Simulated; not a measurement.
# Ir2LiSb6Ag3, a composed functional: a self-consistent calculation at fixed positions

Program: an electronic-structure code (development build), plane waves with its own PAW datasets. The cell is a known structure type with other elements put in, then strained and with its atoms displaced. It was generated, and needn't be a real material.

## Input

Lengths are in Å, energies in eV and positions fractional. Keys for the starting density, mixing and convergence are left out.

```yaml
crystal:
  lattice:
    - [3.269671, 5.708571, 0.018395]
    - [3.332134, -5.74466, -0.033174]
    - [2.264682, -0.047504, -7.802477]
  atoms:
    - { symbol: Ir, position: [0.333804, 0.655384, 0.003797] }
    - { symbol: Ir, position: [0.664455, 0.337117, 0.995017] }
    - { symbol: Li, position: [0.010049, 0.999271, 0.989776] }
    - { symbol: Sb, position: [0.411396, 0.402928, 0.831757] }
    - { symbol: Sb, position: [0.605946, 0.594911, 0.183214] }
    - { symbol: Sb, position: [0.705616, 0.043256, 0.840499] }
    - { symbol: Sb, position: [0.919038, 0.268468, 0.17205] }
    - { symbol: Sb, position: [0.264982, 0.922674, 0.156411] }
    - { symbol: Sb, position: [0.071949, 0.741858, 0.820413] }
    - { symbol: Ag, position: [0.83429, 0.157301, 0.510391] }
    - { symbol: Ag, position: [0.18677, 0.82696, 0.487984] }
    - { symbol: Ag, position: [0.483255, 0.495131, 0.494912] }
kpoints:
  mp_grid: { grid: [3, 3, 3], shift: [0.0, 0.0, 0.5] }
magnetization:
  spin_polarized: false
scf:
  occupations: { method: fermi_dirac, width: 0.0539 }
  lower_state_search: "off"
hamiltonian:
  pseudopotentials: { kind: paw }
  xc: { exchange: r2scan, correlation: pbe }
basis:
  ecutwfc: 500
```

## Result

- Free energy: -85897.8005 eV per cell, -7158.1500 eV per atom (its zero depends on the PAW datasets)
- Energy extrapolated to zero smearing: -85897.7776 eV per cell
- Valence electrons: 184
- k-points at the start of the run: 14
- Spin: not polarised

Electrons near each atom are the smooth valence density's integral over a sphere (radii in Å: Ir 1.40, Li 1.40, Sb 1.40, Ag 1.40). The spheres may overlap, only waves up to 11 Å⁻¹ are summed, and the values aren't ionic charges.

| Atom | Electrons |
|---|---|
| Ir 1 | 16.47 |
| Ir 2 | 16.47 |
| Li 3 | 3.37 |
| Sb 4 | 13.34 |
| Sb 5 | 13.27 |
| Sb 6 | 13.30 |
| Sb 7 | 13.22 |
| Sb 8 | 13.29 |
| Sb 9 | 13.20 |
| Ag 10 | 18.05 |
| Ag 11 | 18.07 |
| Ag 12 | 18.13 |

Long-wave Fourier components of the smooth valence density, as its integral over the cell times exp(-iG·r), in electrons:

| h k l | d, Å | Re | Im |
|---|---|---|---|
| 0 0 1 | 7.797 | 20.2 | -0.59 |
| 1 -1 0 | 5.726 | -13.8 | 1.24 |
| 0 1 0 | 5.563 | -12.4 | 2.40 |
| 1 0 0 | 5.525 | -16.7 | -1.67 |
| 0 1 1 | 5.185 | -9.87 | 2.38 |
| 1 0 1 | 5.128 | -12.0 | 1.51 |
| 1 -1 -1 | 4.635 | -10.3 | -4.20 |
| 1 -1 1 | 4.596 | -10.7 | -3.21 |
| 0 1 -1 | 4.071 | -10.3 | -2.80 |
| 1 0 -1 | 4.070 | -10.3 | 3.01 |
| 0 0 2 | 3.899 | 36.8 | 2.15 |
| 0 1 2 | 3.652 | -9.69 | -2.77 |
| 1 0 2 | 3.622 | -9.67 | -8.26 |
| 1 -2 0 | 3.281 | -62.3 | 4.27 |

This state isn't known to be the ground state.
